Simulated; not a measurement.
# Si4Au4Cd4, a composed functional: a self-consistent calculation at fixed positions

Program: an electronic-structure code (development build), plane waves with its own PAW datasets. The cell is disordered. It was generated, and needn't be a real material.

## Input

Lengths are in Å, energies in eV and positions fractional. Keys for the starting density, mixing and convergence are left out.

```yaml
crystal:
  lattice:
    - [6.67454, 0.524321, -0.04594]
    - [-0.981312, 6.397797, -0.448319]
    - [-0.371945, -2.172694, 6.869526]
  atoms:
    - { symbol: Si, position: [0.617205, 0.567489, 0.308404] }
    - { symbol: Si, position: [0.789726, 0.361632, 0.945246] }
    - { symbol: Si, position: [0.975925, 0.006358, 0.237646] }
    - { symbol: Si, position: [0.626997, 0.097743, 0.110072] }
    - { symbol: Au, position: [0.47102, 0.614613, 0.92717] }
    - { symbol: Au, position: [0.873487, 0.751773, 0.837078] }
    - { symbol: Au, position: [0.202878, 0.290193, 0.592106] }
    - { symbol: Au, position: [0.382398, 0.91158, 0.321282] }
    - { symbol: Cd, position: [0.749387, 0.290577, 0.528186] }
    - { symbol: Cd, position: [0.23183, 0.344054, 0.189199] }
    - { symbol: Cd, position: [0.016603, 0.713235, 0.443915] }
    - { symbol: Cd, position: [0.29588, 0.974995, 0.809829] }
kpoints:
  mp_grid: { grid: [3, 3, 3], shift: [0.5, 0.0, 0.0] }
magnetization:
  spin_polarized: false
scf:
  occupations: { method: fermi_dirac, width: 0.0903 }
  lower_state_search: "off"
hamiltonian:
  pseudopotentials: { kind: paw }
  xc: { exchange: pbe, correlation: vwn5 }
basis:
  ecutwfc: 420
```

## Result

- Free energy: -88808.7534 eV per cell, -7400.7294 eV per atom (its zero depends on the PAW datasets)
- Energy extrapolated to zero smearing: -88808.6659 eV per cell
- Valence electrons: 172
- k-points at the start of the run: 14
- Spin: not polarised

Electrons near each atom are the smooth valence density's integral over a sphere (radii in Å: Si 1.40, Au 1.40, Cd 1.40). The spheres may overlap, only waves up to 11 Å⁻¹ are summed, and the values aren't ionic charges.

| Atom | Electrons |
|---|---|
| Si 1 | 2.99 |
| Si 2 | 2.90 |
| Si 3 | 3.05 |
| Si 4 | 3.09 |
| Au 5 | 17.74 |
| Au 6 | 17.74 |
| Au 7 | 17.73 |
| Au 8 | 17.76 |
| Cd 9 | 18.68 |
| Cd 10 | 18.70 |
| Cd 11 | 18.71 |
| Cd 12 | 18.65 |

Long-wave Fourier components of the smooth valence density, as its integral over the cell times exp(-iG·r), in electrons:

| h k l | d, Å | Re | Im |
|---|---|---|---|
| 0 0 1 | 6.700 | -14.6 | 6.25 |
| 1 0 0 | 6.633 | 1.84 | -30.3 |
| 0 1 0 | 6.029 | -2.53 | 5.64 |
| 0 1 -1 | 5.607 | 7.32 | 17.1 |
| 1 0 -1 | 5.011 | -12.3 | -7.82 |
| 1 -1 0 | 4.726 | 2.78 | -18.5 |
| 1 0 1 | 4.463 | -34.0 | -0.19 |
| 1 -1 1 | 4.293 | 44.0 | 27.7 |
| 1 1 -1 | 4.271 | -8.88 | -12.9 |
| 1 1 0 | 4.237 | -15.6 | -9.81 |
| 0 1 1 | 3.841 | -9.18 | 22.0 |
| 1 -1 -1 | 3.539 | 11.5 | 4.88 |
| 0 1 -2 | 3.521 | 34.7 | -22.9 |
| 0 0 2 | 3.350 | 1.50 | 24.3 |

This state isn't known to be the ground state.
